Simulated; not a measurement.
# LaRu2Si2, r2SCANh: a self-consistent calculation at fixed positions

Program: an electronic-structure code (development build), plane waves with its own PAW datasets. The cell is strained, with displaced atoms. It was generated, and needn't be a real material.

## Input

Lengths are in Å, energies in eV and positions fractional. Keys for the starting density, mixing and convergence are left out.

```yaml
crystal:
  lattice:
    - [0.001263, 4.276556, -0.008977]
    - [4.304968, 0.001263, -0.020885]
    - [2.17774, 2.149494, -5.088908]
  atoms:
    - { symbol: La, position: [0.008038, 0.020362, 0.981607] }
    - { symbol: Ru, position: [0.752165, 0.254594, 0.498077] }
    - { symbol: Ru, position: [0.233872, 0.75523, 0.498937] }
    - { symbol: Si, position: [0.382483, 0.360782, 0.244118] }
    - { symbol: Si, position: [0.602432, 0.608521, 0.776065] }
kpoints:
  mp_grid: { grid: [3, 3, 2], shift: [0, 0, 0] }
magnetization:
  spin_polarized: false
scf:
  occupations: { method: fermi_dirac }
hamiltonian:
  pseudopotentials: { kind: paw }
  xc: r2scanh
basis:
  ecutwfc: 500
```

## Result

The hybrid ran on the mesh above. Its free energy and density were then corrected to a 5×5×4 mesh, by adding the change that an r2SCAN run showed between the two meshes.

- Free energy: -19326.4864 eV per cell, -3865.2973 eV per atom (its zero depends on the PAW datasets)
- Valence electrons: 51
- k-points at the start of the run: 10
- Spin: not polarised

Electrons near each atom are the smooth valence density's integral over a sphere (radii in Å: La 1.40, Ru 1.40, Si 1.40). The spheres may overlap, only waves up to 11 Å⁻¹ are summed, and the values aren't ionic charges.

| Atom | Electrons |
|---|---|
| La 1 | 8.17 |
| Ru 2 | 15.17 |
| Ru 3 | 15.18 |
| Si 4 | 3.69 |
| Si 5 | 3.60 |

Long-wave Fourier components of the smooth valence density, as its integral over the cell times exp(-iG·r), in electrons:

| h k l | d, Å | Re | Im |
|---|---|---|---|
| 0 0 1 | 5.074 | -18.9 | 0.57 |
| 0 1 1 | 3.977 | 2.77 | -0.18 |
| 0 1 0 | 3.949 | 3.12 | -1.02 |
| 1 0 1 | 3.947 | 1.80 | 0.35 |
| 1 0 0 | 3.935 | 4.23 | -0.38 |
| 1 1 1 | 3.035 | -13.3 | -0.50 |
| 1 -1 0 | 3.033 | -13.2 | -1.28 |
| 0 1 2 | 2.672 | 4.08 | 0.30 |
| 1 0 2 | 2.658 | 4.85 | 0.55 |
| 1 0 -1 | 2.648 | 2.80 | -0.46 |
| 0 1 -1 | 2.647 | 3.87 | -0.61 |
| 1 1 2 | 2.616 | 19.9 | 0.68 |
| 1 -1 -1 | 2.608 | 19.8 | 1.00 |
| 1 -1 1 | 2.599 | 19.5 | 1.96 |

This state isn't known to be the ground state.
